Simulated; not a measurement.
# In3Si2Tb2, a composed functional: a self-consistent calculation at fixed positions

Program: an electronic-structure code (development build), plane waves with its own PAW datasets. The cell is a known structure type with other elements put in, then strained and with its atoms displaced. It was generated, and needn't be a real material.

## Input

Lengths are in Å, energies in eV and positions fractional. Keys for the starting density, mixing and convergence are left out.

```yaml
crystal:
  lattice:
    - [-0.052536, 4.470749, -0.047607]
    - [5.53818, -2.301594, 0.063159]
    - [1.327713, 0.059831, -7.138676]
  atoms:
    - { symbol: In, position: [0.982295, 0.999521, 0.000496] }
    - { symbol: In, position: [0.284485, 0.603479, 0.86185] }
    - { symbol: In, position: [0.721717, 0.406477, 0.131978] }
    - { symbol: Si, position: [0.130209, 0.175389, 0.353581] }
    - { symbol: Si, position: [0.893103, 0.77643, 0.643817] }
    - { symbol: Tb, position: [0.611119, 0.258895, 0.692156] }
    - { symbol: Tb, position: [0.354615, 0.772558, 0.319313] }
kpoints:
  mp_grid: { grid: [5, 4, 3], shift: [0.5, 0.0, 0.5] }
magnetization:
  spin_polarized: false
scf:
  occupations: { method: fermi_dirac }
  lower_state_search: "off"
hamiltonian:
  pseudopotentials: { kind: paw }
  xc:
    exchange: { pbe: { weight: 1.0, kappa: 0.591, mu: 0.1221 } }
    correlation: lyp
basis:
  ecutwfc: 420
```

## Result

- Free energy: -37382.1013 eV per cell, -5340.3002 eV per atom (its zero depends on the PAW datasets)
- Energy extrapolated to zero smearing: -37381.2367 eV per cell
- Valence electrons: 85
- k-points at the start of the run: 31
- Spin: not polarised

Electrons near each atom are the smooth valence density's integral over a sphere (radii in Å: In 1.40, Si 1.40, Tb 1.40). The spheres may overlap, only waves up to 11 Å⁻¹ are summed, and the values aren't ionic charges.

| Atom | Electrons |
|---|---|
| In 1 | 11.49 |
| In 2 | 11.53 |
| In 3 | 11.50 |
| Si 4 | 3.10 |
| Si 5 | 3.16 |
| Tb 6 | 16.85 |
| Tb 7 | 16.83 |

Long-wave Fourier components of the smooth valence density, as its integral over the cell times exp(-iG·r), in electrons:

| h k l | d, Å | Re | Im |
|---|---|---|---|
| 0 0 1 | 7.147 | 9.75 | 0.71 |
| 0 1 0 | 5.425 | -3.71 | 0.70 |
| 0 1 1 | 4.742 | 12.9 | -4.21 |
| 1 -1 0 | 4.172 | -15.7 | -4.35 |
| 1 0 0 | 4.093 | -10.7 | -1.21 |
| 0 1 -1 | 3.995 | -16.5 | 2.15 |
| 1 0 1 | 3.691 | 5.57 | 0.43 |
| 1 -1 -1 | 3.681 | 4.79 | -0.34 |
| 0 0 2 | 3.573 | -12.6 | 1.19 |
| 1 -1 1 | 3.530 | 14.7 | 4.54 |
| 1 0 -1 | 3.427 | 17.6 | 4.93 |
| 0 1 2 | 3.260 | -15.4 | 3.48 |
| 1 -2 0 | 2.849 | 32.6 | 5.63 |
| 1 0 2 | 2.814 | 44.2 | 1.74 |

This state isn't known to be the ground state.
